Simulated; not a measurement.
# In2Cs2, PBE: a self-consistent calculation at fixed positions

Program: an electronic-structure code (development build), plane waves with its own PAW datasets. The cell is a known structure type with other elements put in, then strained and with its atoms displaced. It was generated, and needn't be a real material.

## Input

Lengths are in Å, energies in eV and positions fractional. Keys for the starting density, mixing and convergence are left out.

```yaml
crystal:
  lattice:
    - [4.770611, 0.025668, 0.063267]
    - [2.350866, -6.410525, -0.029243]
    - [-0.065207, -0.046764, -4.952683]
  atoms:
    - { symbol: In, position: [0.411717, 0.205565, 0.727513] }
    - { symbol: In, position: [0.615138, 0.757183, 0.216098] }
    - { symbol: Cs, position: [0.161486, 0.681744, 0.795733] }
    - { symbol: Cs, position: [0.89047, 0.293806, 0.267444] }
kpoints:
  mp_grid: { grid: [4, 3, 4], shift: [0.5, 0.0, 0.0] }
magnetization:
  spin_polarized: false
scf:
  occupations: { method: fermi_dirac }
  lower_state_search: "off"
hamiltonian:
  pseudopotentials: { kind: paw }
  xc: pbe
basis:
  ecutwfc: 420
```

## Result

- Free energy: -22534.3012 eV per cell, -5633.5753 eV per atom (its zero depends on the PAW datasets)
- Energy extrapolated to zero smearing: -22534.2381 eV per cell
- Valence electrons: 44
- k-points at the start of the run: 24
- Spin: not polarised

Electrons near each atom are the smooth valence density's integral over a sphere (radii in Å: In 1.40, Cs 1.40). The spheres may overlap, only waves up to 11 Å⁻¹ are summed, and the values aren't ionic charges.

| Atom | Electrons |
|---|---|
| In 1 | 11.43 |
| In 2 | 11.45 |
| Cs 3 | 6.74 |
| Cs 4 | 6.74 |

Long-wave Fourier components of the smooth valence density, as its integral over the cell times exp(-iG·r), in electrons:

| h k l | d, Å | Re | Im |
|---|---|---|---|
| 0 1 0 | 6.422 | -1.03 | 0.07 |
| 0 0 1 | 4.951 | 1.72 | -0.06 |
| 1 0 0 | 4.486 | -9.10 | 0.22 |
| 1 1 0 | 4.456 | -9.25 | -0.90 |
| 0 1 1 | 3.957 | 8.78 | 6.38 |
| 0 1 -1 | 3.886 | -10.1 | 3.28 |
| 1 0 -1 | 3.377 | -15.1 | 2.53 |
| 1 1 -1 | 3.342 | 17.5 | -0.88 |
| 1 1 1 | 3.283 | -17.1 | -0.85 |
| 1 0 1 | 3.274 | 14.5 | -1.10 |
| 0 2 0 | 3.211 | -19.9 | -4.31 |
| 1 -1 0 | 3.203 | 1.12 | 0.02 |
| 1 2 0 | 3.170 | 2.38 | 1.40 |
| 1 -1 -1 | 2.729 | -13.2 | 4.49 |

This state isn't known to be the ground state.
